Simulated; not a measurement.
# O5NdBaCo2, PBE: a self-consistent calculation at fixed positions

Program: an electronic-structure code (development build), plane waves with its own PAW datasets. The cell is disordered. It was generated, and needn't be a real material.

## Input

Lengths are in Å, energies in eV and positions fractional. Keys for the starting density, mixing and convergence are left out.

```yaml
crystal:
  lattice:
    - [4.263455, -0.699341, -1.396058]
    - [0.022074, 5.569682, 1.487078]
    - [0.554456, -0.889626, 4.731512]
  atoms:
    - { symbol: O, position: [0.203007, 0.702703, 0.269343] }
    - { symbol: O, position: [0.015871, 0.955456, 0.247467] }
    - { symbol: O, position: [0.209853, 0.853462, 0.549271] }
    - { symbol: O, position: [0.08747, 0.448464, 0.084258] }
    - { symbol: O, position: [0.173487, 0.882945, 0.991473] }
    - { symbol: Nd, position: [0.667431, 0.563048, 0.283363] }
    - { symbol: Ba, position: [0.61581, 0.185588, 0.817083] }
    - { symbol: Co, position: [0.543197, 0.986764, 0.32504] }
    - { symbol: Co, position: [0.070838, 0.256591, 0.44752] }
kpoints:
  mp_grid: { grid: [4, 3, 4], shift: [0.0, 0.5, 0.5] }
magnetization:
  spin_polarized: false
scf:
  occupations: { method: fermi_dirac }
  lower_state_search: "off"
hamiltonian:
  pseudopotentials: { kind: paw }
  xc: pbe
basis:
  ecutwfc: 420
```

## Result

- Free energy: -26351.8737 eV per cell, -2927.9860 eV per atom (its zero depends on the PAW datasets)
- Energy extrapolated to zero smearing: -26351.5364 eV per cell
- Valence electrons: 88
- k-points at the start of the run: 24
- Spin: not polarised

Electrons near each atom are the smooth valence density's integral over a sphere (radii in Å: O 0.95, Nd 1.40, Ba 1.40, Co 1.39). The spheres may overlap, only waves up to 11 Å⁻¹ are summed, and the values aren't ionic charges.

| Atom | Electrons |
|---|---|
| O 1 | 5.68 |
| O 2 | 5.61 |
| O 3 | 5.56 |
| O 4 | 5.59 |
| O 5 | 5.55 |
| Nd 6 | 11.71 |
| Ba 7 | 7.65 |
| Co 8 | 17.15 |
| Co 9 | 16.77 |

Long-wave Fourier components of the smooth valence density, as the integral over the cell of the density times exp(-iG·r), in electrons:

| h k l | d, Å | Re | Im |
|---|---|---|---|
| 0 1 0 | 5.613 | 13.3 | -3.60 |
| 0 0 1 | 4.777 | -16.2 | -33.4 |
| 1 0 0 | 4.373 | 4.87 | -7.97 |
| 1 -1 0 | 3.879 | -13.5 | 3.89 |
| 0 1 1 | 3.711 | 0.94 | 5.13 |
| 0 1 -1 | 3.569 | -13.2 | 10.5 |
| 1 0 -1 | 3.501 | -2.61 | 1.16 |
| 1 -1 -1 | 3.283 | -9.12 | -12.3 |
| 1 1 0 | 3.137 | -4.84 | -11.1 |
| 1 0 1 | 3.006 | -0.43 | 3.03 |
| 0 2 0 | 2.807 | 4.69 | 7.19 |
| 1 -1 1 | 2.797 | 4.64 | -8.39 |
| 1 1 -1 | 2.733 | 12.8 | 3.17 |
| 1 -2 0 | 2.635 | -28.1 | 3.31 |

This state isn't known to be the ground state. Spin polarisation was switched off, and a magnetic state may lie much lower.
